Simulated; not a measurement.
# IYO4Bi2, r2SCAN with spin-orbit coupling: a self-consistent calculation at fixed positions

Program: an electronic-structure code (development build), plane waves with its own PAW datasets. The cell is a known structure type with other elements put in, at an estimated volume. It was generated, and needn't be a real material.

## Input

Lengths are in Å, energies in eV and positions fractional. Keys for the starting density, mixing and convergence are left out.

```yaml
crystal:
  lattice:
    - [3.971087, 0.0, 0.0]
    - [0.0, 3.971087, 0.0]
    - [0.0, 0.0, 9.387699]
  atoms:
    - { symbol: I, position: [0.0, 0.0, 0.5] }
    - { symbol: "Y", position: [0.0, 0.0, 0.0] }
    - { symbol: O, position: [0.5, 0.0, 0.85] }
    - { symbol: O, position: [0.0, 0.5, 0.85] }
    - { symbol: O, position: [0.5, 0.0, 0.15] }
    - { symbol: O, position: [0.0, 0.5, 0.15] }
    - { symbol: Bi, position: [0.5, 0.5, 0.728] }
    - { symbol: Bi, position: [0.5, 0.5, 0.272] }
kpoints:
  mp_grid: { grid: [5, 5, 2], shift: [0.5, 0.5, 0.0] }
magnetization:
  noncollinear: true
  spin_orbit: true
scf:
  occupations: { method: methfessel_paxton, width: 0.1273 }
hamiltonian:
  pseudopotentials: { kind: paw_fr }
  xc: r2scan
basis:
  ecutwfc: 500
```

## Result

- Free energy: -38405.2894 eV per cell, -4800.6612 eV per atom (its zero depends on the PAW datasets)
- Energy extrapolated to zero smearing: -38405.2894 eV per cell
- Valence electrons: 82
- k-points at the start of the run: 12
- Spin: spinor wavefunctions, with every site's spin moment under 0.01 μB

Electrons near each atom are the smooth valence density's integral over a sphere (radii in Å: I 1.40, Y 1.40, O 0.95, Bi 1.40). The spheres may overlap, only waves up to 11 Å⁻¹ are summed, and the values aren't ionic charges.

| Atom | Electrons |
|---|---|
| I 1 | 15.15 |
| Y 2 | 8.74 |
| O 3 | 5.67 |
| O 4 | 5.67 |
| O 5 | 5.67 |
| O 6 | 5.67 |
| Bi 7 | 12.67 |
| Bi 8 | 12.67 |

Long-wave Fourier components of the smooth valence density, as the integral over the cell of the density times exp(-iG·r), in electrons:

| h k l | d, Å | Re | Im |
|---|---|---|---|
| 0 0 1 | 9.388 | 3.96 | 0.00 |
| 0 0 2 | 4.694 | -6.81 | 0.00 |
| 0 1 0 | 3.971 | -0.59 | 0.00 |
| 1 0 0 | 3.971 | -0.59 | 0.00 |
| 0 1 1 | 3.657 | -2.70 | 0.00 |
| 0 1 -1 | 3.657 | -2.70 | 0.00 |
| 1 0 1 | 3.657 | -2.70 | 0.00 |
| 1 0 -1 | 3.657 | -2.70 | 0.00 |
| 0 0 3 | 3.129 | -16.1 | 0.00 |
| 0 1 2 | 3.032 | 30.7 | 0.00 |
| 0 1 -2 | 3.032 | 30.7 | 0.00 |
| 1 0 2 | 3.032 | 30.7 | 0.00 |
| 1 0 -2 | 3.032 | 30.7 | 0.00 |
| 1 1 0 | 2.808 | 11.6 | 0.00 |

This state isn't known to be the ground state.
